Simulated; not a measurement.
# As3SbNd2Ni4, PBE: a self-consistent calculation at fixed positions

Program: an electronic-structure code (development build), plane waves with its own PAW datasets. The cell is a crystal's, with a point defect. It was generated, and needn't be a real material.

## Input

Lengths are in Å, energies in eV and positions fractional. Keys for the starting density, mixing and convergence are left out.

```yaml
crystal:
  lattice:
    - [4.124909, -0.01559, -0.123769]
    - [-0.01559, 4.053933, -0.06556]
    - [-0.301547, -0.159728, 10.102312]
  atoms:
    - { symbol: As, position: [0.811223, 0.285157, 0.530176] }
    - { symbol: Sb, position: [0.252624, 0.785401, 0.509056] }
    - { symbol: As, position: [0.270951, 0.254206, 0.88395] }
    - { symbol: As, position: [0.776422, 0.793124, 0.118249] }
    - { symbol: Nd, position: [0.231918, 0.240004, 0.252901] }
    - { symbol: Nd, position: [0.778544, 0.71179, 0.755588] }
    - { symbol: Ni, position: [0.783602, 0.222844, 0.977739] }
    - { symbol: Ni, position: [0.220786, 0.71341, 0.968138] }
    - { symbol: Ni, position: [0.259319, 0.260736, 0.610422] }
    - { symbol: Ni, position: [0.815479, 0.819768, 0.379337] }
kpoints:
  mp_grid: { grid: [5, 5, 2], shift: [0.0, 0.5, 0.0] }
magnetization:
  spin_polarized: false
scf:
  occupations: { method: fermi_dirac }
  lower_state_search: "off"
hamiltonian:
  pseudopotentials: { kind: paw }
  xc: pbe
basis:
  ecutwfc: 420
```

## Result

- Free energy: -59073.8030 eV per cell, -5907.3803 eV per atom (its zero depends on the PAW datasets)
- Energy extrapolated to zero smearing: -59073.1993 eV per cell
- Valence electrons: 160
- k-points at the start of the run: 26
- Spin: not polarised

Electrons near each atom are the smooth valence density's integral over a sphere (radii in Å: As 1.40, Sb 1.40, Nd 1.40, Ni 1.38). The spheres may overlap, only waves up to 11 Å⁻¹ are summed, and the values aren't ionic charges.

| Atom | Electrons |
|---|---|
| As 1 | 14.81 |
| Sb 2 | 13.84 |
| As 3 | 14.74 |
| As 4 | 14.25 |
| Nd 5 | 11.55 |
| Nd 6 | 11.65 |
| Ni 7 | 18.01 |
| Ni 8 | 18.13 |
| Ni 9 | 18.75 |
| Ni 10 | 18.08 |

Long-wave Fourier components of the smooth valence density, as its integral over the cell times exp(-iG·r), in electrons:

| h k l | d, Å | Re | Im |
|---|---|---|---|
| 0 0 1 | 10.085 | 1.62 | 8.46 |
| 0 0 2 | 5.042 | 40.0 | 6.02 |
| 1 0 0 | 4.119 | 18.7 | -1.47 |
| 0 1 0 | 4.052 | 5.69 | -3.09 |
| 1 0 -1 | 3.896 | -18.8 | 6.78 |
| 0 1 -1 | 3.803 | -20.8 | 12.7 |
| 1 0 1 | 3.736 | 15.6 | -2.71 |
| 0 1 1 | 3.719 | 15.7 | -8.36 |
| 0 0 3 | 3.362 | 9.33 | 23.3 |
| 1 0 -2 | 3.288 | 8.87 | -5.83 |
| 0 1 -2 | 3.210 | 11.4 | -6.94 |
| 0 1 2 | 3.110 | -9.74 | 0.58 |
| 1 0 2 | 3.100 | 4.42 | 2.05 |
| 1 -1 0 | 2.902 | 14.3 | 3.71 |

This state isn't known to be the ground state.
